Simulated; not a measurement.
# O6Ti2Hg2, PBE: a self-consistent calculation at fixed positions

Program: an electronic-structure code (development build), plane waves with its own PAW datasets. The cell is strained, with displaced atoms. It was generated, and needn't be a real material.

## Input

Lengths are in Å, energies in eV and positions fractional. Keys for the starting density, mixing and convergence are left out.

```yaml
crystal:
  lattice:
    - [2.778451, 4.718874, -0.008092]
    - [-2.655896, 4.648117, -0.069584]
    - [-2.6449, 1.48797, 4.553172]
  atoms:
    - { symbol: O, position: [0.669889, 0.069185, 0.754602] }
    - { symbol: O, position: [0.246549, 0.924809, 0.753532] }
    - { symbol: O, position: [0.840403, 0.502045, 0.759581] }
    - { symbol: O, position: [0.744401, 0.083488, 0.241331] }
    - { symbol: O, position: [0.337476, 0.908566, 0.250646] }
    - { symbol: O, position: [0.156371, 0.510981, 0.241889] }
    - { symbol: Ti, position: [1.4e-05, 0.005754, 0.998566] }
    - { symbol: Ti, position: [0.493667, 0.003005, 0.505424] }
    - { symbol: Hg, position: [0.250133, 0.493487, 0.749709] }
    - { symbol: Hg, position: [0.761106, 0.482778, 0.261556] }
kpoints:
  mp_grid: { grid: [4, 5, 4], shift: [0.5, 0.5, 0.5] }
magnetization:
  spin_polarized: false
scf:
  occupations: { method: fermi_dirac }
  lower_state_search: "off"
hamiltonian:
  pseudopotentials: { kind: paw }
  xc: pbe
basis:
  ecutwfc: 420
```

## Result

- Free energy: -36034.2753 eV per cell, -3603.4275 eV per atom (its zero depends on the PAW datasets)
- Energy extrapolated to zero smearing: -36034.2752 eV per cell
- Valence electrons: 100
- k-points at the start of the run: 40
- Spin: not polarised

Electrons near each atom are the smooth valence density's integral over a sphere (radii in Å: O 0.95, Ti 1.40, Hg 1.40). The spheres may overlap, only waves up to 11 Å⁻¹ are summed, and the values aren't ionic charges.

| Atom | Electrons |
|---|---|
| O 1 | 5.68 |
| O 2 | 5.68 |
| O 3 | 5.66 |
| O 4 | 5.66 |
| O 5 | 5.67 |
| O 6 | 5.66 |
| Ti 7 | 11.74 |
| Ti 8 | 11.61 |
| Hg 9 | 18.45 |
| Hg 10 | 18.47 |

Long-wave Fourier components of the smooth valence density, as its integral over the cell times exp(-iG·r), in electrons:

| h k l | d, Å | Re | Im |
|---|---|---|---|
| 0 0 1 | 4.596 | -0.04 | 0.42 |
| 1 0 0 | 4.510 | 1.51 | -0.22 |
| 1 1 0 | 4.456 | -0.79 | -0.35 |
| 0 1 1 | 4.366 | 0.36 | 0.58 |
| 0 1 0 | 3.903 | -4.95 | -1.87 |
| 1 0 -1 | 3.892 | -5.35 | 0.50 |
| 1 1 1 | 3.843 | -5.31 | -0.90 |
| 1 0 1 | 2.806 | 31.1 | -0.94 |
| 1 1 -1 | 2.798 | 30.5 | 2.66 |
| 2 1 0 | 2.738 | 25.3 | -0.23 |
| 0 1 2 | 2.732 | 29.5 | -1.35 |
| 1 -1 -1 | 2.716 | 25.6 | -1.92 |
| 1 2 1 | 2.676 | 26.2 | 0.91 |
| 0 1 -1 | 2.401 | 1.08 | -0.65 |

This state isn't known to be the ground state.
